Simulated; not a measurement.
# PbCa3F, a composed functional: a self-consistent calculation at fixed positions

Program: an electronic-structure code (development build), plane waves with its own PAW datasets. The cell is a known structure type with other elements put in, then strained and with its atoms displaced. It was generated, and needn't be a real material.

## Input

Lengths are in Å, energies in eV and positions fractional. Keys for the starting density, mixing and convergence are left out.

```yaml
crystal:
  lattice:
    - [4.853923, 0.004476, -0.058009]
    - [0.004476, 4.941476, 0.123177]
    - [-0.058009, 0.123177, 4.930266]
  atoms:
    - { symbol: Pb, position: [0.484284, 0.515032, 0.525644] }
    - { symbol: Ca, position: [0.488754, 0.013903, 0.98738] }
    - { symbol: Ca, position: [0.979214, 0.531206, 0.017126] }
    - { symbol: Ca, position: [0.965106, 0.972691, 0.50318] }
    - { symbol: F, position: [0.039618, 0.971965, 0.048885] }
kpoints:
  mp_grid: { grid: [4, 4, 4], shift: [0.5, 0.5, 0.5] }
magnetization:
  spin_polarized: false
scf:
  occupations: { method: gaussian, width: 0.1545 }
  lower_state_search: "off"
hamiltonian:
  pseudopotentials: { kind: paw }
  xc: { exchange: { rpw86: 0.83, slater: 0.17 }, correlation: pbesol }
basis:
  ecutwfc: 420
```

## Result

- Free energy: -18213.7033 eV per cell, -3642.7407 eV per atom (its zero depends on the PAW datasets)
- Energy extrapolated to zero smearing: -18213.6713 eV per cell
- Valence electrons: 51
- k-points at the start of the run: 32
- Spin: not polarised

Electrons near each atom are the smooth valence density's integral over a sphere (radii in Å: Pb 1.40, Ca 1.40, F 0.96). The spheres may overlap, only waves up to 11 Å⁻¹ are summed, and the values aren't ionic charges.

| Atom | Electrons |
|---|---|
| Pb 1 | 12.17 |
| Ca 2 | 8.58 |
| Ca 3 | 8.58 |
| Ca 4 | 8.57 |
| F 5 | 6.74 |

Long-wave Fourier components of the smooth valence density, as its integral over the cell times exp(-iG·r), in electrons:

| h k l | d, Å | Re | Im |
|---|---|---|---|
| 0 1 0 | 4.937 | 2.93 | 4.32 |
| 0 0 1 | 4.925 | 2.75 | -0.21 |
| 1 0 0 | 4.853 | 2.60 | -0.50 |
| 0 1 1 | 3.577 | 8.26 | -2.10 |
| 1 0 -1 | 3.498 | 7.82 | 2.61 |
| 1 1 0 | 3.466 | 7.60 | 2.51 |
| 1 -1 0 | 3.456 | 7.83 | -3.48 |
| 1 0 1 | 3.416 | 7.34 | -5.62 |
| 0 1 -1 | 3.403 | 7.40 | 1.65 |
| 1 -1 -1 | 2.901 | -17.3 | -6.26 |
| 1 1 1 | 2.858 | -17.7 | -2.26 |
| 1 1 -1 | 2.810 | -17.2 | -1.72 |
| 1 -1 1 | 2.762 | -18.2 | -6.29 |
| 0 2 0 | 2.468 | 23.6 | -0.43 |

This state isn't known to be the ground state.
